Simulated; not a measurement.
# Fe2O2Cl2, PBE0: a self-consistent calculation at fixed positions

Program: an electronic-structure code (development build), plane waves with its own PAW datasets. The cell matches entry 9009191 of the Crystallography Open Database, at 0.994 times its volume per atom.

## Input

Lengths are in Å, energies in eV and positions fractional. Keys for the starting density, mixing and convergence are left out.

```yaml
crystal:
  lattice:
    - [3.74204883, 0.0, 0.0]
    - [0.0, 3.29300297, 0.0]
    - [0.0, 0.0, 7.63377962]
  atoms:
    - { symbol: Fe, position: [0.0, 0.5, 0.097], spin: 4.0 }
    - { symbol: Fe, position: [0.5, 0.0, 0.903], spin: 4.0 }
    - { symbol: O, position: [0.0, 0.0, 0.917] }
    - { symbol: O, position: [0.5, 0.5, 0.083] }
    - { symbol: Cl, position: [0.0, 0.0, 0.305] }
    - { symbol: Cl, position: [0.5, 0.5, 0.695] }
kpoints:
  mp_grid: { grid: [5, 6, 3], shift: [0, 0, 0] }
magnetization:
  spin_polarized: true
scf:
  occupations: { method: fermi_dirac }
hamiltonian:
  pseudopotentials: { kind: paw }
  xc: pbe0
basis:
  ecutwfc: 420
```

## Result

- Free energy: -12256.1880 eV per cell, -2042.6980 eV per atom (its zero depends on the PAW datasets)
- Energy extrapolated to zero smearing: -12256.1880 eV per cell
- Valence electrons: 58
- k-points at the start of the run: 24
- Spin: collinear
- Total spin moment of the cell: about 10.0 μB

Electrons near each atom are the smooth valence density's integral over a sphere (radii in Å: Fe 1.40, O 0.95, Cl 1.28). The spheres may overlap, only waves up to 11 Å⁻¹ are summed, and the values aren't ionic charges. The spin moments are the program's own, from other spheres that don't overlap.

| Atom | Electrons | Spin moment, μB |
|---|---|---|
| Fe 1 | 15.99 | 3.87 |
| Fe 2 | 15.99 | 3.87 |
| O 3 | 5.82 | 0.43 |
| O 4 | 5.82 | 0.43 |
| Cl 5 | 6.33 | 0.22 |
| Cl 6 | 6.33 | 0.22 |

Long-wave Fourier components of the smooth valence density, as its integral over the cell times exp(-iG·r), in electrons:

| h k l | d, Å | Re | Im |
|---|---|---|---|
| 0 0 1 | 7.634 | 30.0 | 0.00 |
| 0 0 2 | 3.817 | 6.51 | 0.00 |
| 1 0 1 | 3.360 | 0.00 | -16.3 |
| 1 0 -1 | 3.360 | 0.00 | 16.3 |
| 0 1 1 | 3.024 | 0.00 | 10.5 |
| 0 1 -1 | 3.024 | 0.00 | -10.5 |
| 1 0 2 | 2.672 | 0.00 | -8.83 |
| 1 0 -2 | 2.672 | 0.00 | 8.83 |
| 0 0 3 | 2.545 | -0.60 | 0.00 |
| 0 1 2 | 2.493 | 0.00 | 28.7 |
| 0 1 -2 | 2.493 | 0.00 | -28.7 |
| 1 1 0 | 2.472 | -6.93 | 0.00 |
| 1 -1 0 | 2.472 | -6.93 | 0.00 |
| 1 1 1 | 2.352 | -10.7 | 0.00 |

This state isn't known to be the ground state. A hybrid can settle in a wrong state on a partly filled d or f shell, so these values are doubtful.
